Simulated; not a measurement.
# CuLi2P, PBE: a self-consistent calculation at fixed positions

Program: an electronic-structure code (development build), plane waves with its own PAW datasets. The cell is a known structure type with other elements put in, then strained and with its atoms displaced. It was generated, and needn't be a real material.

## Input

Lengths are in Å, energies in eV and positions fractional. Keys for the starting density, mixing and convergence are left out.

```yaml
crystal:
  lattice:
    - [0.002625, 2.902625, 2.841184]
    - [2.87082, 0.003527, 2.840282]
    - [2.878243, 2.909146, -0.003895]
  atoms:
    - { symbol: Cu, position: [0.748709, 0.754803, 0.727122] }
    - { symbol: Li, position: [0.496055, 0.525959, 0.507999] }
    - { symbol: P, position: [0.9762, 0.004452, 0.022247] }
    - { symbol: Li, position: [0.248365, 0.238359, 0.296826] }
kpoints:
  mp_grid: { grid: [5, 5, 5], shift: [0.5, 0.0, 0.5] }
magnetization:
  spin_polarized: false
scf:
  occupations: { method: methfessel_paxton, width: 0.0288 }
  lower_state_search: "off"
hamiltonian:
  pseudopotentials: { kind: paw }
  xc: pbe
basis:
  ecutwfc: 420
```

## Result

- Free energy: -7792.1734 eV per cell, -1948.0434 eV per atom (its zero depends on the PAW datasets)
- Energy extrapolated to zero smearing: -7792.1734 eV per cell
- Valence electrons: 30
- k-points at the start of the run: 63
- Spin: not polarised

Electrons near each atom are the smooth valence density's integral over a sphere (radii in Å: Cu 1.40, Li 1.40, P 1.39). The spheres may overlap, only waves up to 11 Å⁻¹ are summed, and the values aren't ionic charges.

| Atom | Electrons |
|---|---|
| Cu 1 | 18.72 |
| Li 2 | 3.04 |
| P 3 | 4.65 |
| Li 4 | 3.16 |

Long-wave Fourier components of the smooth valence density, as the integral over the cell of the density times exp(-iG·r), in electrons:

| h k l | d, Å | Re | Im |
|---|---|---|---|
| 0 0 1 | 3.324 | -2.55 | 13.0 |
| 1 1 1 | 3.318 | 2.56 | -12.8 |
| 1 0 0 | 3.314 | 0.11 | 13.5 |
| 0 1 0 | 3.313 | 0.87 | 13.5 |
| 1 0 1 | 2.904 | -12.4 | -1.69 |
| 0 1 1 | 2.873 | -12.6 | -1.90 |
| 1 1 0 | 2.843 | -12.7 | 0.11 |
| 1 1 2 | 2.046 | 14.2 | 1.92 |
| 1 -1 0 | 2.039 | 14.8 | 0.68 |
| 0 1 -1 | 2.033 | 14.5 | -1.60 |
| 2 1 1 | 2.030 | 14.6 | 0.99 |
| 1 0 -1 | 2.022 | 14.5 | -0.93 |
| 1 2 1 | 2.019 | 14.6 | 0.32 |
| 1 0 2 | 1.748 | 2.31 | -8.38 |

This state isn't known to be the ground state.
